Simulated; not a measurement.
# Ti5Te4, r2SCAN: a self-consistent calculation at fixed positions

Program: an electronic-structure code (development build), plane waves with its own PAW datasets. The cell is a known structure type with other elements put in, at an estimated volume. It was generated, and needn't be a real material.

## Input

Lengths are in Å, energies in eV and positions fractional. Keys for the starting density, mixing and convergence are left out.

```yaml
crystal:
  lattice:
    - [0.0, 0.0, 3.685433]
    - [5.068784, -5.068784, 1.842717]
    - [5.068784, 5.068784, -1.842717]
  atoms:
    - { symbol: Ti, position: [0.0, 0.0, 0.0] }
    - { symbol: Ti, position: [0.38, 0.93, 0.69] }
    - { symbol: Ti, position: [0.31, 0.31, 0.93] }
    - { symbol: Ti, position: [0.62, 0.07, 0.31] }
    - { symbol: Ti, position: [0.69, 0.69, 0.07] }
    - { symbol: Te, position: [0.28, 0.78, 0.34] }
    - { symbol: Te, position: [0.06, 0.66, 0.78] }
    - { symbol: Te, position: [0.72, 0.22, 0.66] }
    - { symbol: Te, position: [0.94, 0.34, 0.22] }
kpoints:
  mp_grid: { grid: [5, 3, 3], shift: [0.0, 0.5, 0.5] }
magnetization:
  spin_polarized: false
scf:
  occupations: { method: fermi_dirac }
  lower_state_search: "off"
hamiltonian:
  pseudopotentials: { kind: paw }
  xc: r2scan
basis:
  ecutwfc: 500
```

## Result

- Free energy: -40508.1475 eV per cell, -4500.9053 eV per atom (its zero depends on the PAW datasets)
- Energy extrapolated to zero smearing: -40508.0361 eV per cell
- Valence electrons: 124
- k-points at the start of the run: 23
- Spin: not polarised

Electrons near each atom are the smooth valence density's integral over a sphere (radii in Å: Ti 1.40, Te 1.40). The spheres may overlap, only waves up to 11 Å⁻¹ are summed, and the values aren't ionic charges.

| Atom | Electrons |
|---|---|
| Ti 1 | 10.95 |
| Ti 2 | 10.95 |
| Ti 3 | 10.95 |
| Ti 4 | 10.95 |
| Ti 5 | 10.95 |
| Te 6 | 14.35 |
| Te 7 | 14.35 |
| Te 8 | 14.35 |
| Te 9 | 14.35 |

Long-wave Fourier components of the smooth valence density, as its integral over the cell times exp(-iG·r), in electrons:

| h k l | d, Å | Re | Im |
|---|---|---|---|
| 0 0 1 | 7.168 | 12.5 | 0.00 |
| 0 1 0 | 7.168 | 12.5 | 0.00 |
| 0 1 1 | 5.069 | -8.31 | 0.00 |
| 0 1 -1 | 5.069 | -8.31 | 0.00 |
| 0 0 2 | 3.584 | -22.4 | 0.00 |
| 0 2 0 | 3.584 | -22.4 | 0.00 |
| 1 0 0 | 3.464 | 5.84 | 0.00 |
| 1 0 -1 | 3.464 | 5.84 | 0.00 |
| 1 1 0 | 3.464 | 5.84 | 0.00 |
| 1 1 -1 | 3.464 | 5.84 | 0.00 |
| 0 1 2 | 3.206 | -6.05 | 0.00 |
| 0 1 -2 | 3.206 | 10.7 | 0.00 |
| 0 2 1 | 3.206 | 10.7 | 0.00 |
| 0 2 -1 | 3.206 | -6.05 | 0.00 |

This state isn't known to be the ground state.
